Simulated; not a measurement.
# OH2, PBE: a self-consistent calculation at fixed positions

Program: an electronic-structure code (development build), plane waves with its own PAW datasets. The system is an isolated atom, molecule or cluster in a periodic box.

## Input

Lengths are in Å, energies in eV and positions fractional. Keys for the starting density, mixing and convergence are left out.

```yaml
crystal:
  lattice:
    - [10.722484, 0.0, 0.0]
    - [0.0, 9.839599, 0.0]
    - [0.0, 0.0, 9.838649]
  atoms:
    - { symbol: O, position: [0.495192636, 0.528531224, 0.512457366] }
    - { symbol: H, position: [0.567351811, 0.472581493, 0.52848572] }
    - { symbol: H, position: [0.432648189, 0.471468776, 0.47151428] }
kpoints:
  mp_grid: { grid: [1, 1, 1], shift: [0.0, 0.0, 0.0] }
magnetization:
  spin_polarized: false
scf:
  occupations: { method: fermi_dirac }
  lower_state_search: "off"
hamiltonian:
  pseudopotentials: { kind: paw }
  xc: pbe
basis:
  ecutwfc: 420
```

## Result

- Free energy: -599.2167 eV per cell, -199.7389 eV per atom (its zero depends on the PAW datasets)
- Energy extrapolated to zero smearing: -599.2167 eV per cell
- Valence electrons: 8
- k-points at the start of the run: 1
- Spin: not polarised

Electrons near each atom are the smooth valence density's integral over a sphere (radii in Å: O 0.95, H 0.66). The spheres may overlap, only waves up to 11 Å⁻¹ are summed, and the values aren't ionic charges.

| Atom | Electrons |
|---|---|
| O 1 | 5.96 |
| H 2 | 1.06 |
| H 3 | 1.06 |

Long-wave Fourier components of the smooth valence density, as its integral over the cell times exp(-iG·r), in electrons:

| h k l | d, Å | Re | Im |
|---|---|---|---|
| 1 0 0 | 10.723 | -7.65 | -0.20 |
| 0 1 0 | 9.840 | -7.58 | 0.91 |
| 0 0 1 | 9.839 | -7.65 | 0.50 |
| 1 1 0 | 7.250 | 7.28 | -0.71 |
| 1 -1 0 | 7.250 | 7.23 | 1.08 |
| 1 0 1 | 7.249 | 7.28 | -0.30 |
| 1 0 -1 | 7.249 | 7.36 | 0.67 |
| 0 1 1 | 6.957 | 7.18 | -1.35 |
| 0 1 -1 | 6.957 | 7.33 | -0.40 |
| 1 1 1 | 5.836 | -6.86 | 1.17 |
| 1 1 -1 | 5.836 | -7.09 | 0.21 |
| 1 -1 1 | 5.836 | -6.95 | -0.60 |
| 1 -1 -1 | 5.836 | -6.89 | -1.48 |
| 2 0 0 | 5.361 | 6.73 | 0.35 |

This state isn't known to be the ground state.
